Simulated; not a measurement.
# VPt3, PBE: a self-consistent calculation at fixed positions

Program: an electronic-structure code (development build), plane waves with its own PAW datasets. The cell is strained, with displaced atoms. It was generated, and needn't be a real material.

## Input

Lengths are in Å, energies in eV and positions fractional. Keys for the starting density, mixing and convergence are left out.

```yaml
crystal:
  lattice:
    - [0.039486, 3.950743, -0.056696]
    - [3.945336, 0.039486, 0.033229]
    - [1.958743, 2.052559, -4.040748]
  atoms:
    - { symbol: V, position: [0.945777, 0.97848, 0.087629] }
    - { symbol: Pt, position: [0.469094, 0.483656, 0.987253] }
    - { symbol: Pt, position: [0.752664, 0.290118, 0.472899] }
    - { symbol: Pt, position: [0.234388, 0.693878, 0.523413] }
kpoints:
  mp_grid: { grid: [5, 5, 5], shift: [0.0, 0.0, 0.0] }
magnetization:
  spin_polarized: false
scf:
  occupations: { method: fermi_dirac }
  lower_state_search: "off"
hamiltonian:
  pseudopotentials: { kind: paw }
  xc: pbe
basis:
  ecutwfc: 420
```

## Result

- Free energy: -40482.4786 eV per cell, -10120.6197 eV per atom (its zero depends on the PAW datasets)
- Energy extrapolated to zero smearing: -40482.4162 eV per cell
- Valence electrons: 67
- k-points at the start of the run: 63
- Spin: not polarised

Electrons near each atom are the smooth valence density's integral over a sphere (radii in Å: V 1.40, Pt 1.40). The spheres may overlap, only waves up to 11 Å⁻¹ are summed, and the values aren't ionic charges.

| Atom | Electrons |
|---|---|
| V 1 | 12.25 |
| Pt 2 | 17.08 |
| Pt 3 | 17.17 |
| Pt 4 | 17.12 |

Long-wave Fourier components of the smooth valence density, as its integral over the cell times exp(-iG·r), in electrons:

| h k l | d, Å | Re | Im |
|---|---|---|---|
| 0 0 1 | 4.027 | -4.69 | -4.45 |
| 1 0 1 | 3.587 | -0.42 | -5.21 |
| 0 1 0 | 3.567 | -10.6 | -0.41 |
| 0 1 1 | 3.518 | -0.23 | -5.79 |
| 1 0 0 | 3.506 | -2.03 | 0.73 |
| 1 1 1 | 2.820 | -2.52 | 1.12 |
| 1 -1 0 | 2.763 | -1.83 | 2.69 |
| 1 1 2 | 2.319 | 28.5 | 1.49 |
| 1 -1 1 | 2.313 | 28.7 | -0.84 |
| 1 1 0 | 2.301 | 28.1 | 6.66 |
| 1 0 2 | 2.251 | -6.58 | -7.47 |
| 1 -1 -1 | 2.245 | 27.5 | 4.14 |
| 0 1 -1 | 2.237 | 4.06 | 4.13 |
| 0 1 2 | 2.202 | -3.46 | -7.18 |

This state isn't known to be the ground state.
